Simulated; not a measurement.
# Sn4H8, r2SCAN: a self-consistent calculation at fixed positions

Program: an electronic-structure code (development build), plane waves with its own PAW datasets. The cell is a slab in vacuum. It was generated, and needn't be a real material.

## Input

Lengths are in Å, energies in eV and positions fractional. Keys for the starting density, mixing and convergence are left out.

```yaml
crystal:
  lattice:
    - [2.788553, 0.0, 0.0]
    - [0.068906, -5.298177, 0.0]
    - [0.0, 0.0, 25.46880975]
  atoms:
    - { symbol: Sn, position: [0.242518, 0.395951, 0.66625845] }
    - { symbol: Sn, position: [0.72419, 0.593989, 0.5852426] }
    - { symbol: Sn, position: [0.76235, 0.102689, 0.48085306] }
    - { symbol: Sn, position: [0.232737, 0.899354, 0.39800627] }
    - { symbol: H, position: [0.259984, 0.833906, 0.65209187] }
    - { symbol: H, position: [0.734552, 0.167843, 0.60194066] }
    - { symbol: H, position: [0.741901, 0.673425, 0.46615445] }
    - { symbol: H, position: [0.234996, 0.334925, 0.41514614] }
    - { symbol: H, position: [0.233292, 0.344478, 0.51788187] }
    - { symbol: H, position: [0.742498, 0.654137, 0.3575763] }
    - { symbol: H, position: [0.769899, 0.152545, 0.33374155] }
    - { symbol: H, position: [0.265235, 0.854592, 0.54377708] }
kpoints:
  mp_grid: { grid: [6, 4, 1], shift: [0.0, 0.0, 0.0] }
magnetization:
  spin_polarized: false
scf:
  occupations: { method: fermi_dirac, width: 0.0823 }
  lower_state_search: "off"
hamiltonian:
  pseudopotentials: { kind: paw }
  xc: r2scan
efield:
  axis: 3
  dipole_correction: true
  amplitude: 0.053
basis:
  ecutwfc: 500
```

## Result

- Free energy: -24268.0863 eV per cell, -2022.3405 eV per atom (its zero depends on the PAW datasets)
- Energy extrapolated to zero smearing: -24268.0515 eV per cell
- Valence electrons: 64
- k-points at the start of the run: 14
- Spin: not polarised

Electrons near each atom are the smooth valence density's integral over a sphere (radii in Å: Sn 1.40, H 0.66). The spheres may overlap, only waves up to 11 Å⁻¹ are summed, and the values aren't ionic charges.

| Atom | Electrons |
|---|---|
| Sn 1 | 12.32 |
| Sn 2 | 12.34 |
| Sn 3 | 12.32 |
| Sn 4 | 12.26 |
| H 5 | 0.55 |
| H 6 | 0.56 |
| H 7 | 0.55 |
| H 8 | 0.53 |
| H 9 | 0.60 |
| H 10 | 0.56 |
| H 11 | 0.50 |
| H 12 | 0.57 |

Long-wave Fourier components of the smooth valence density, as its integral over the cell times exp(-iG·r), in electrons:

| h k l | d, Å | Re | Im |
|---|---|---|---|
| 0 0 1 | 25.469 | -50.0 | 8.53 |
| 0 0 2 | 12.734 | 19.1 | -6.96 |
| 0 0 3 | 8.490 | 6.54 | -3.37 |
| 0 0 4 | 6.367 | -13.5 | 11.6 |
| 0 1 0 | 5.298 | -0.17 | -0.74 |
| 0 1 1 | 5.187 | 1.84 | -18.5 |
| 0 1 -1 | 5.187 | -8.67 | 17.4 |
| 0 0 5 | 5.094 | 6.52 | -9.72 |
| 0 1 2 | 4.892 | 5.61 | 26.2 |
| 0 1 -2 | 4.892 | 14.8 | -22.9 |
| 0 1 3 | 4.495 | -14.6 | -16.4 |
| 0 1 -3 | 4.495 | -10.7 | 20.0 |
| 0 0 6 | 4.245 | 1.31 | 0.91 |
| 0 1 4 | 4.073 | 16.9 | -2.56 |

This state isn't known to be the ground state.
